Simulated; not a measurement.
# GdSe, PBE with spin-orbit coupling: a self-consistent calculation at fixed positions

Program: an electronic-structure code (development build), plane waves with its own PAW datasets. The cell is a known structure type with other elements put in, then strained and with its atoms displaced. It was generated, and needn't be a real material.

## Input

Lengths are in Å, energies in eV and positions fractional. Keys for the starting density, mixing and convergence are left out.

```yaml
crystal:
  lattice:
    - [-0.000696, 2.855558, 2.979785]
    - [2.84692, 0.009775, 2.969314]
    - [2.821026, 2.819193, 0.035669]
  atoms:
    - { symbol: Gd, position: [0.487393, 0.506124, 0.485184], spin: 7, spin_axis: [0.70731, 0.70685, 0.00894] }
    - { symbol: Se, position: [0.962517, 0.999066, 0.024624] }
kpoints:
  mp_grid: { grid: [5, 5, 6], shift: [0.0, 0.0, 0.5] }
magnetization:
  noncollinear: true
  spin_orbit: true
scf:
  occupations: { method: fermi_dirac }
hamiltonian:
  pseudopotentials: { kind: paw_fr }
  xc: pbe
basis:
  ecutwfc: 420
```

## Result

- Free energy: -14815.2172 eV per cell, -7407.6086 eV per atom (its zero depends on the PAW datasets)
- Energy extrapolated to zero smearing: -14815.1818 eV per cell
- Valence electrons: 34
- k-points at the start of the run: 150
- Spin: spinor wavefunctions
- Total spin moment of the cell: about (0.0, 0.3, -6.8) μB

Electrons near each atom are the smooth valence density's integral over a sphere (radii in Å: Gd 1.40, Se 1.40). The spheres may overlap, only waves up to 11 Å⁻¹ are summed, and the values aren't ionic charges. The spin moments are the program's own, under a smooth weight round each atom that overlaps its neighbours', so an atom can show some of a neighbour's spin and they needn't add up to the total.

| Atom | Electrons | Spin moment (x, y, z), μB |
|---|---|---|
| Gd 1 | 15.82 | -0.01, 0.34, -6.43 |
| Se 2 | 15.26 | 0.00, 0.00, 0.01 |

Long-wave Fourier components of the smooth valence density, as its integral over the cell times exp(-iG·r), in electrons:

| h k l | d, Å | Re | Im |
|---|---|---|---|
| 1 0 0 | 3.336 | 0.00 | 1.83 |
| 1 1 1 | 3.333 | 0.34 | -0.51 |
| 0 1 0 | 3.320 | 0.30 | 0.51 |
| 0 0 1 | 3.280 | 0.22 | -2.84 |
| 1 1 0 | 2.956 | 20.8 | 3.00 |
| 0 1 1 | 2.834 | 20.3 | -1.01 |
| 1 0 1 | 2.832 | 20.2 | 2.54 |
| 2 1 1 | 2.062 | 14.3 | 3.99 |
| 1 2 1 | 2.055 | 14.7 | 1.38 |
| 1 0 -1 | 2.037 | 14.1 | 2.93 |
| 0 1 -1 | 2.029 | 14.4 | 0.39 |
| 1 -1 0 | 2.013 | 14.2 | 2.56 |
| 1 1 2 | 1.994 | 14.1 | 0.93 |
| 2 2 1 | 1.779 | 1.18 | 1.25 |

This state isn't known to be the ground state.
